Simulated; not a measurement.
# Pb4Te2O10, r2SCAN: a self-consistent calculation at fixed positions

Program: an electronic-structure code (development build), plane waves with its own PAW datasets. The cell is a slab in vacuum. It was generated, and needn't be a real material.

## Input

Lengths are in Å, energies in eV and positions fractional. Keys for the starting density, mixing and convergence are left out.

```yaml
crystal:
  lattice:
    - [7.108008, 0.0, 0.0]
    - [1.033174, 7.006562, 0.0]
    - [0.0, 0.0, 21.03792214]
  atoms:
    - { symbol: Pb, position: [0.30413, 0.297654, 0.44708906] }
    - { symbol: Pb, position: [0.014623, 0.595988, 0.5501504] }
    - { symbol: Pb, position: [0.448813, 0.813872, 0.51166992] }
    - { symbol: Pb, position: [0.731454, 0.487745, 0.41540886] }
    - { symbol: Te, position: [0.564253, 0.364113, 0.58836931] }
    - { symbol: Te, position: [0.871516, 0.067591, 0.48697848] }
    - { symbol: O, position: [0.378494, 0.191188, 0.56919966] }
    - { symbol: O, position: [0.735727, 0.845376, 0.49950623] }
    - { symbol: O, position: [0.369356, 0.874448, 0.41352622] }
    - { symbol: O, position: [0.935758, 0.290966, 0.45700606] }
    - { symbol: O, position: [0.794318, 0.170125, 0.56314326] }
    - { symbol: O, position: [0.927582, 0.945669, 0.41163069] }
    - { symbol: O, position: [0.650435, 0.132178, 0.44191916] }
    - { symbol: O, position: [0.194575, 0.619185, 0.45892739] }
    - { symbol: O, position: [0.07094, 0.963101, 0.52437181] }
    - { symbol: O, position: [0.562227, 0.487413, 0.5139976] }
kpoints:
  mp_grid: { grid: [3, 3, 1], shift: [0.5, 0.0, 0.0] }
magnetization:
  spin_polarized: false
scf:
  occupations: { method: fermi_dirac }
hamiltonian:
  pseudopotentials: { kind: paw }
  xc: r2scan
basis:
  ecutwfc: 500
efield:
  axis: 3
  dipole_correction: true
```

## Result

- Free energy: -67339.4492 eV per cell, -4208.7156 eV per atom (its zero depends on the PAW datasets)
- Energy extrapolated to zero smearing: -67339.3032 eV per cell
- Valence electrons: 148
- k-points at the start of the run: 5
- Spin: not polarised

Electrons near each atom are the smooth valence density's integral over a sphere (radii in Å: Pb 1.40, Te 1.40, O 0.95). The spheres may overlap, only waves up to 11 Å⁻¹ are summed, and the values aren't ionic charges.

| Atom | Electrons |
|---|---|
| Pb 1 | 11.78 |
| Pb 2 | 11.78 |
| Pb 3 | 12.05 |
| Pb 4 | 11.91 |
| Te 5 | 14.58 |
| Te 6 | 16.61 |
| O 7 | 5.56 |
| O 8 | 5.73 |
| O 9 | 5.37 |
| O 10 | 5.89 |
| O 11 | 5.84 |
| O 12 | 5.61 |
| O 13 | 5.72 |
| O 14 | 5.48 |
| O 15 | 5.89 |
| O 16 | 5.85 |

Long-wave Fourier components of the smooth valence density, as the integral over the cell of the density times exp(-iG·r), in electrons:

| h k l | d, Å | Re | Im |
|---|---|---|---|
| 0 0 1 | 21.038 | -137 | -4.54 |
| 0 0 2 | 10.519 | 107 | 7.85 |
| 1 0 0 | 7.032 | -6.09 | 17.8 |
| 0 0 3 | 7.013 | -67.3 | -9.13 |
| 0 1 0 | 7.007 | -0.85 | -15.1 |
| 1 0 1 | 6.669 | 4.98 | -20.7 |
| 1 0 -1 | 6.669 | 3.65 | -11.1 |
| 0 1 1 | 6.648 | 2.54 | 8.67 |
| 0 1 -1 | 6.648 | -4.15 | 16.8 |
| 1 0 2 | 5.846 | -0.71 | 18.7 |
| 1 0 -2 | 5.846 | 1.15 | 3.11 |
| 0 1 2 | 5.831 | 0.74 | 0.41 |
| 0 1 -2 | 5.831 | 9.42 | -13.0 |
| 1 1 0 | 5.370 | 22.0 | 9.09 |

This state isn't known to be the ground state.
